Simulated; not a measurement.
# Hg3Lu, r2SCAN: a self-consistent calculation at fixed positions

Program: an electronic-structure code (development build), plane waves with its own PAW datasets. The cell is a known structure type with other elements put in, then strained and with its atoms displaced. It was generated, and needn't be a real material.

## Input

Lengths are in Å, energies in eV and positions fractional. Keys for the starting density, mixing and convergence are left out.

```yaml
crystal:
  lattice:
    - [4.481108, -0.056198, -0.027539]
    - [-0.056198, 4.450325, 0.001257]
    - [-0.027539, 0.001257, 4.537829]
  atoms:
    - { symbol: Hg, position: [0.997314, 0.517782, 0.522911] }
    - { symbol: Hg, position: [0.475227, 0.96159, 0.536508] }
    - { symbol: Hg, position: [0.496951, 0.516746, 0.965067] }
    - { symbol: Lu, position: [0.998734, 0.036433, 0.990237] }
kpoints:
  mp_grid: { grid: [4, 4, 4], shift: [0.0, 0.5, 0.5] }
magnetization:
  spin_polarized: false
scf:
  occupations: { method: fermi_dirac }
  lower_state_search: "off"
hamiltonian:
  pseudopotentials: { kind: paw }
  xc: r2scan
basis:
  ecutwfc: 500
```

## Result

- Free energy: -56228.0582 eV per cell, -14057.0145 eV per atom (its zero depends on the PAW datasets)
- Energy extrapolated to zero smearing: -56228.0105 eV per cell
- Valence electrons: 85
- k-points at the start of the run: 32
- Spin: not polarised

Electrons near each atom are the smooth valence density's integral over a sphere (radii in Å: Hg 1.40, Lu 1.40). The spheres may overlap, only waves up to 11 Å⁻¹ are summed, and the values aren't ionic charges.

| Atom | Electrons |
|---|---|
| Hg 1 | 18.69 |
| Hg 2 | 18.70 |
| Hg 3 | 18.71 |
| Lu 4 | 22.76 |

Long-wave Fourier components of the smooth valence density, as its integral over the cell times exp(-iG·r), in electrons:

| h k l | d, Å | Re | Im |
|---|---|---|---|
| 0 0 1 | 4.538 | 4.70 | 10.7 |
| 1 0 0 | 4.480 | 4.74 | -2.35 |
| 0 1 0 | 4.449 | 3.71 | 2.56 |
| 1 0 -1 | 3.208 | 3.98 | 4.48 |
| 1 -1 0 | 3.197 | 4.10 | 5.21 |
| 0 1 1 | 3.177 | 3.95 | -7.85 |
| 0 1 -1 | 3.176 | 5.88 | -6.43 |
| 1 0 1 | 3.169 | 4.93 | -1.15 |
| 1 1 0 | 3.118 | 5.13 | -8.72 |
| 1 -1 -1 | 2.625 | 48.0 | 6.25 |
| 1 -1 1 | 2.603 | 46.5 | 4.71 |
| 1 1 -1 | 2.580 | 44.8 | -0.68 |
| 1 1 1 | 2.560 | 46.9 | -1.78 |
| 0 0 2 | 2.269 | 39.7 | -1.08 |

This state isn't known to be the ground state.
